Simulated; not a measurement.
# Sm2Sn2, PBE: a self-consistent calculation at fixed positions

Program: an electronic-structure code (development build), plane waves with its own PAW datasets. The cell is a known structure type with other elements put in, at an estimated volume. It was generated, and needn't be a real material.

## Input

Lengths are in Å, energies in eV and positions fractional. Keys for the starting density, mixing and convergence are left out.

```yaml
crystal:
  lattice:
    - [3.12582265, 6.25164531, 3.12582265]
    - [3.12582265, 0.0, 3.12582265]
    - [-3.12582265, 0.0, 3.12582265]
  atoms:
    - { symbol: Sm, position: [0.0, 0.0, 0.0], spin: 5.0 }
    - { symbol: Sm, position: [0.5, 0.0, 0.5], spin: -5.0 }
    - { symbol: Sn, position: [0.0, 0.5, 0.5], spin: 0.0 }
    - { symbol: Sn, position: [0.5, 0.5, 0.0], spin: 0.0 }
kpoints:
  mp_grid: { grid: [3, 5, 4], shift: [0.0, 0.5, 0.0] }
magnetization:
  spin_polarized: true
scf:
  occupations: { method: fermi_dirac, width: 0.0209 }
hamiltonian:
  pseudopotentials: { kind: paw }
  xc: pbe
basis:
  ecutwfc: 420
```

## Result

- Free energy: -28538.6342 eV per cell, -7134.6586 eV per atom (its zero depends on the PAW datasets)
- Energy extrapolated to zero smearing: -28538.6151 eV per cell
- Valence electrons: 60
- k-points at the start of the run: 31 (the crystal's symmetry wasn't imposed)
- Spin: collinear
- Total spin moment of the cell: about 0.0 μB

Electrons near each atom are the smooth valence density's integral over a sphere (radii in Å: Sm 1.40, Sn 1.40). The spheres may overlap, only waves up to 11 Å⁻¹ are summed, and the values aren't ionic charges. The spin moments are the program's own, from other spheres that don't overlap.

| Atom | Electrons | Spin moment, μB |
|---|---|---|
| Sm 1 | 13.76 | 5.60 |
| Sm 2 | 13.76 | -5.61 |
| Sn 3 | 12.36 | 0.03 |
| Sn 4 | 12.36 | -0.03 |

Long-wave Fourier components of the smooth valence density, as its integral over the cell times exp(-iG·r), in electrons:

| h k l | d, Å | Re | Im |
|---|---|---|---|
| 1 0 -1 | 3.609 | 1.50 | 0.00 |
| 2 1 0 | 3.609 | 1.46 | 0.00 |
| 0 1 0 | 3.609 | 1.48 | 0.00 |
| 1 0 1 | 3.609 | 1.49 | 0.00 |
| 2 0 0 | 3.126 | 34.9 | 0.00 |
| 1 1 -1 | 3.126 | 34.9 | 0.00 |
| 1 1 1 | 3.126 | 34.9 | 0.00 |
| 3 1 -1 | 2.210 | 24.0 | 0.00 |
| 1 -1 1 | 2.210 | 24.0 | 0.00 |
| 1 -1 -1 | 2.210 | 24.0 | 0.00 |
| 3 1 1 | 2.210 | 24.0 | 0.00 |
| 2 2 0 | 2.210 | 24.0 | 0.00 |
| 0 0 2 | 2.210 | 24.0 | 0.00 |
| 3 0 -1 | 1.885 | -0.22 | 0.00 |

This state isn't known to be the ground state. An open f shell has many self-consistent states, and a run often ends in a higher one.
